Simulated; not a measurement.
# HfHNd2, PBE: a self-consistent calculation at fixed positions

Program: an electronic-structure code (development build), plane waves with its own PAW datasets. The cell is a known structure type with other elements put in, at an estimated volume. It was generated, and needn't be a real material.

## Input

Lengths are in Å, energies in eV and positions fractional. Keys for the starting density, mixing and convergence are left out.

```yaml
crystal:
  lattice:
    - [1.43566087, -3.9412193, 0.0]
    - [0.0, 2.23208359, -3.55135552]
    - [4.69196892, 3.9412193, 0.0]
  atoms:
    - { symbol: Hf, position: [0.0, 0.0, 0.0] }
    - { symbol: H, position: [0.5, 0.5, 0.5] }
    - { symbol: Nd, position: [0.41, 0.59, 0.23] }
    - { symbol: Nd, position: [0.59, 0.41, 0.77] }
kpoints:
  mp_grid: { grid: [5, 5, 3], shift: [0.5, 0.5, 0.5] }
magnetization:
  spin_polarized: true
scf:
  occupations: { method: gaussian, width: 0.0157 }
hamiltonian:
  pseudopotentials: { kind: paw }
  xc: pbe
basis:
  ecutwfc: 420
```

## Result

- Free energy: -30390.9400 eV per cell, -7597.7350 eV per atom (its zero depends on the PAW datasets)
- Energy extrapolated to zero smearing: -30390.9399 eV per cell
- Valence electrons: 55
- k-points at the start of the run: 38 (the crystal's symmetry wasn't imposed)
- Spin: collinear
- Total spin moment of the cell: about 0.0 μB

Electrons near each atom are the smooth valence density's integral over a sphere (radii in Å: Hf 1.40, H 0.66, Nd 1.40). The spheres may overlap, only waves up to 11 Å⁻¹ are summed, and the values aren't ionic charges. The spin moments are the program's own, from other spheres that don't overlap.

| Atom | Electrons | Spin moment, μB |
|---|---|---|
| Hf 1 | 24.57 | 0.00 |
| H 2 | 1.14 | 0.00 |
| Nd 3 | 12.24 | 2.26 |
| Nd 4 | 12.24 | -2.26 |

Long-wave Fourier components of the smooth valence density, as its integral over the cell times exp(-iG·r), in electrons:

| h k l | d, Å | Re | Im |
|---|---|---|---|
| 0 0 1 | 5.629 | 24.7 | 0.00 |
| 1 0 0 | 3.551 | 4.98 | 0.00 |
| 0 1 0 | 3.551 | 4.98 | 0.00 |
| 1 -1 -1 | 3.551 | 4.98 | 0.00 |
| 1 0 -1 | 3.337 | 25.7 | 0.00 |
| 0 1 1 | 3.337 | 25.7 | 0.00 |
| 1 -1 0 | 3.337 | 25.7 | 0.00 |
| 0 0 2 | 2.814 | 6.01 | 0.00 |
| 1 0 1 | 2.753 | 9.66 | 0.00 |
| 0 1 -1 | 2.753 | 9.66 | 0.00 |
| 1 -1 -2 | 2.753 | 9.66 | 0.00 |
| 1 0 -2 | 2.473 | 23.7 | 0.00 |
| 0 1 2 | 2.473 | 23.7 | 0.00 |
| 1 -1 1 | 2.473 | 23.7 | 0.00 |

This state isn't known to be the ground state. An open f shell has many self-consistent states, and a run often ends in a higher one.
